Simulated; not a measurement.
# NdSe, a composed functional: a self-consistent calculation at fixed positions

Program: an electronic-structure code (development build), plane waves with its own PAW datasets. The cell is a known structure type with other elements put in, at an estimated volume. It was generated, and needn't be a real material.

## Input

Lengths are in Å, energies in eV and positions fractional. Keys for the starting density, mixing and convergence are left out.

```yaml
crystal:
  lattice:
    - [0.0, 3.079935, 3.079935]
    - [3.079935, 0.0, 3.079935]
    - [3.079935, 3.079935, 0.0]
  atoms:
    - { symbol: Nd, position: [0.0, 0.0, 0.0], spin: 2.1 }
    - { symbol: Se, position: [0.5, 0.5, 0.5] }
  symmetry: { detect: false, time_reversal: true }
kpoints:
  mp_grid: { grid: [3, 3, 3], shift: [0, 0, 0] }
magnetization:
  spin_polarized: true
scf:
  occupations: { method: fermi_dirac }
hamiltonian:
  pseudopotentials: { kind: paw }
  xc:
    exchange: pbe
    correlation: pbe
    exx: { coeff: 0.482, omega: 0.321 }
basis:
  ecutwfc: 420
```

## Result

The hybrid ran on the mesh above. Its free energy and density were then corrected to a 5×5×5 mesh, by adding the change that a PBE run showed between the two meshes.

- Free energy: -12813.1790 eV per cell, -6406.5895 eV per atom (its zero depends on the PAW datasets)
- Valence electrons: 30
- k-points at the start of the run: 14
- Spin: collinear
- Total spin moment of the cell: about 3.8 μB

Electrons near each atom are the smooth valence density's integral over a sphere (radii in Å: Nd 1.40, Se 1.40). The spheres may overlap, only waves up to 11 Å⁻¹ are summed, and the values aren't ionic charges. The spin moments are the program's own, from other spheres that don't overlap.

| Atom | Electrons | Spin moment, μB |
|---|---|---|
| Nd 1 | 11.35 | 3.20 |
| Se 2 | 15.17 | -0.01 |

Long-wave Fourier components of the smooth valence density, as its integral over the cell times exp(-iG·r), in electrons:

| h k l | d, Å | Re | Im |
|---|---|---|---|
| 0 0 1 | 3.556 | -4.30 | 0.00 |
| 0 1 0 | 3.556 | -4.30 | 0.00 |
| 1 0 0 | 3.556 | -4.30 | 0.00 |
| 1 1 1 | 3.556 | -4.28 | 0.00 |
| 0 1 1 | 3.080 | 17.7 | 0.00 |
| 1 0 1 | 3.080 | 17.7 | 0.00 |
| 1 1 0 | 3.080 | 17.7 | 0.00 |
| 0 1 -1 | 2.178 | 12.3 | 0.00 |
| 1 0 -1 | 2.178 | 12.3 | 0.00 |
| 1 1 2 | 2.178 | 12.3 | 0.00 |
| 1 2 1 | 2.178 | 12.3 | 0.00 |
| 1 -1 0 | 2.178 | 12.3 | 0.00 |
| 2 1 1 | 2.178 | 12.3 | 0.00 |
| 0 1 2 | 1.857 | -4.54 | 0.00 |

This state isn't known to be the ground state. An open f shell has many self-consistent states, and a run often ends in a higher one.
